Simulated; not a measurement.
# In2Hg2, r2SCAN: a self-consistent calculation at fixed positions

Program: an electronic-structure code (development build), plane waves with its own PAW datasets. The cell is strained, with displaced atoms. It was generated, and needn't be a real material.

## Input

Lengths are in Å, energies in eV and positions fractional. Keys for the starting density, mixing and convergence are left out.

```yaml
crystal:
  lattice:
    - [5.192737, 3.277702, -0.084857]
    - [-1.530623, 2.930791, -0.023776]
    - [-1.668296, 0.863709, 4.289414]
  atoms:
    - { symbol: In, position: [0.214572, 0.323, 0.469135] }
    - { symbol: In, position: [0.747313, 0.778468, 0.52877] }
    - { symbol: Hg, position: [0.975148, 0.075741, 0.927555] }
    - { symbol: Hg, position: [0.476512, 0.491416, 0.041601] }
kpoints:
  mp_grid: { grid: [3, 6, 4], shift: [0.0, 0.5, 0.5] }
magnetization:
  spin_polarized: false
scf:
  occupations: { method: fermi_dirac }
  lower_state_search: "off"
hamiltonian:
  pseudopotentials: { kind: paw }
  xc: r2scan
basis:
  ecutwfc: 500
```

## Result

- Free energy: -38878.1213 eV per cell, -9719.5303 eV per atom (its zero depends on the PAW datasets)
- Energy extrapolated to zero smearing: -38878.0937 eV per cell
- Valence electrons: 66
- k-points at the start of the run: 36
- Spin: not polarised

Electrons near each atom are the smooth valence density's integral over a sphere (radii in Å: In 1.40, Hg 1.40). The spheres may overlap, only waves up to 11 Å⁻¹ are summed, and the values aren't ionic charges.

| Atom | Electrons |
|---|---|
| In 1 | 11.51 |
| In 2 | 11.65 |
| Hg 3 | 18.86 |
| Hg 4 | 18.70 |

Long-wave Fourier components of the smooth valence density, as the integral over the cell of the density times exp(-iG·r), in electrons:

| h k l | d, Å | Re | Im |
|---|---|---|---|
| 1 0 0 | 5.916 | 2.21 | 0.42 |
| 0 0 1 | 4.286 | 10.2 | 2.70 |
| 1 0 -1 | 3.990 | 2.11 | -10.3 |
| 1 0 1 | 3.112 | -6.70 | 8.34 |
| 0 1 0 | 3.088 | -3.47 | -5.90 |
| 0 1 1 | 3.063 | -0.43 | 2.60 |
| 2 0 0 | 2.958 | 9.40 | 3.95 |
| 1 1 0 | 2.942 | 9.19 | 1.54 |
| 2 0 -1 | 2.792 | 35.3 | 7.79 |
| 1 -1 -1 | 2.744 | 9.59 | 0.23 |
| 1 1 1 | 2.697 | 35.8 | -1.72 |
| 1 -1 0 | 2.571 | 30.8 | 12.7 |
| 2 1 0 | 2.336 | -0.33 | -4.82 |
| 1 1 -1 | 2.223 | 24.9 | -4.45 |

This state isn't known to be the ground state.
